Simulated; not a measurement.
# Mo2Ba4S8Cu2, a composed functional +U: a self-consistent calculation at fixed positions

Program: an electronic-structure code (development build), plane waves with its own PAW datasets. The cell is a known structure type with other elements put in, at an estimated volume. It was generated, and needn't be a real material.

## Input

Lengths are in Å, energies in eV and positions fractional. Keys for the starting density, mixing and convergence are left out.

```yaml
crystal:
  lattice:
    - [-5.45601, 0.0, 0.0]
    - [2.728005, 0.0, 11.624478]
    - [2.728005, 6.584638, 0.0]
  atoms:
    - { symbol: Mo, position: [0.625, 0.25, 0.25] }
    - { symbol: Mo, position: [0.375, 0.75, 0.75] }
    - { symbol: Ba, position: [0.4472, 0.8944, 0.25] }
    - { symbol: Ba, position: [0.8028, 0.6056, 0.25] }
    - { symbol: Ba, position: [0.5528, 0.1056, 0.75] }
    - { symbol: Ba, position: [0.1972, 0.3944, 0.75] }
    - { symbol: S, position: [0.53889, 0.35872, 0.44486] }
    - { symbol: S, position: [0.81983, 0.35872, 0.05514] }
    - { symbol: S, position: [0.23531, 0.14128, 0.05514] }
    - { symbol: S, position: [0.90597, 0.14128, 0.44486] }
    - { symbol: S, position: [0.46111, 0.64128, 0.55514] }
    - { symbol: S, position: [0.18017, 0.64128, 0.94486] }
    - { symbol: S, position: [0.76469, 0.85872, 0.94486] }
    - { symbol: S, position: [0.09403, 0.85872, 0.55514] }
    - { symbol: Cu, position: [0.125, 0.25, 0.25] }
    - { symbol: Cu, position: [0.875, 0.75, 0.75] }
kpoints:
  mp_grid: { grid: [4, 2, 3], shift: [0.0, 0.5, 0.0] }
magnetization:
  spin_polarized: false
scf:
  occupations: { method: fermi_dirac }
  lower_state_search: "off"
hamiltonian:
  pseudopotentials: { kind: paw }
  xc: { exchange: { pbe: 0.2, rpbe: 0.8 }, correlation: lda }
  hubbard:
    projectors: all-electron-ortho-atomic
    sites:
      - { species: Cu, l: d, u_eff: 6.02 }
      - { species: Mo, l: d, u_eff: 0.92 }
basis:
  ecutwfc: 420
```

## Result

- Free energy: -54810.5449 eV per cell, -3425.6591 eV per atom (its zero depends on the PAW datasets)
- Energy extrapolated to zero smearing: -54810.3120 eV per cell
- Valence electrons: 154
- k-points at the start of the run: 12
- Spin: not polarised

Electrons near each atom are the smooth valence density's integral over a sphere (radii in Å: Mo 1.40, Ba 1.40, S 1.32, Cu 1.40). The spheres may overlap, only waves up to 11 Å⁻¹ are summed, and the values aren't ionic charges.

| Atom | Electrons |
|---|---|
| Mo 1 | 13.33 |
| Mo 2 | 13.33 |
| Ba 3 | 7.34 |
| Ba 4 | 7.34 |
| Ba 5 | 7.34 |
| Ba 6 | 7.34 |
| S 7 | 5.58 |
| S 8 | 5.58 |
| S 9 | 5.58 |
| S 10 | 5.58 |
| S 11 | 5.58 |
| S 12 | 5.58 |
| S 13 | 5.58 |
| S 14 | 5.58 |
| Cu 15 | 18.95 |
| Cu 16 | 18.95 |

Eigenvalues of the Hubbard occupation matrices (for one spin):

- Mo 1 4d: 0.42 0.43 0.46 0.65 0.76
- Mo 2 4d: 0.42 0.43 0.46 0.65 0.76
- Cu 15 3d: 0.98 0.98 0.98 0.98 0.99
- Cu 16 3d: 0.98 0.98 0.98 0.98 0.99

Long-wave Fourier components of the smooth valence density, as its integral over the cell times exp(-iG·r), in electrons:

| h k l | d, Å | Re | Im |
|---|---|---|---|
| 0 2 0 | 5.812 | -59.7 | 0.00 |
| 0 1 1 | 5.729 | -51.4 | 0.00 |
| 0 1 -1 | 5.729 | 51.4 | 0.00 |
| 1 0 0 | 4.926 | 4.30 | 0.00 |
| 1 0 -1 | 4.926 | 4.30 | 0.00 |
| 1 -1 0 | 4.926 | 4.30 | 0.00 |
| 1 -1 -1 | 4.926 | -4.30 | 0.00 |
| 1 1 0 | 4.225 | -11.7 | 0.00 |
| 1 1 -1 | 4.225 | 11.7 | 0.00 |
| 1 -2 0 | 4.225 | -11.7 | 0.00 |
| 1 -2 -1 | 4.225 | -11.7 | 0.00 |
| 1 2 0 | 3.418 | -11.1 | 0.00 |
| 1 2 -1 | 3.418 | -11.1 | 0.00 |
| 1 -3 0 | 3.418 | -11.1 | 0.00 |

This state isn't known to be the ground state.
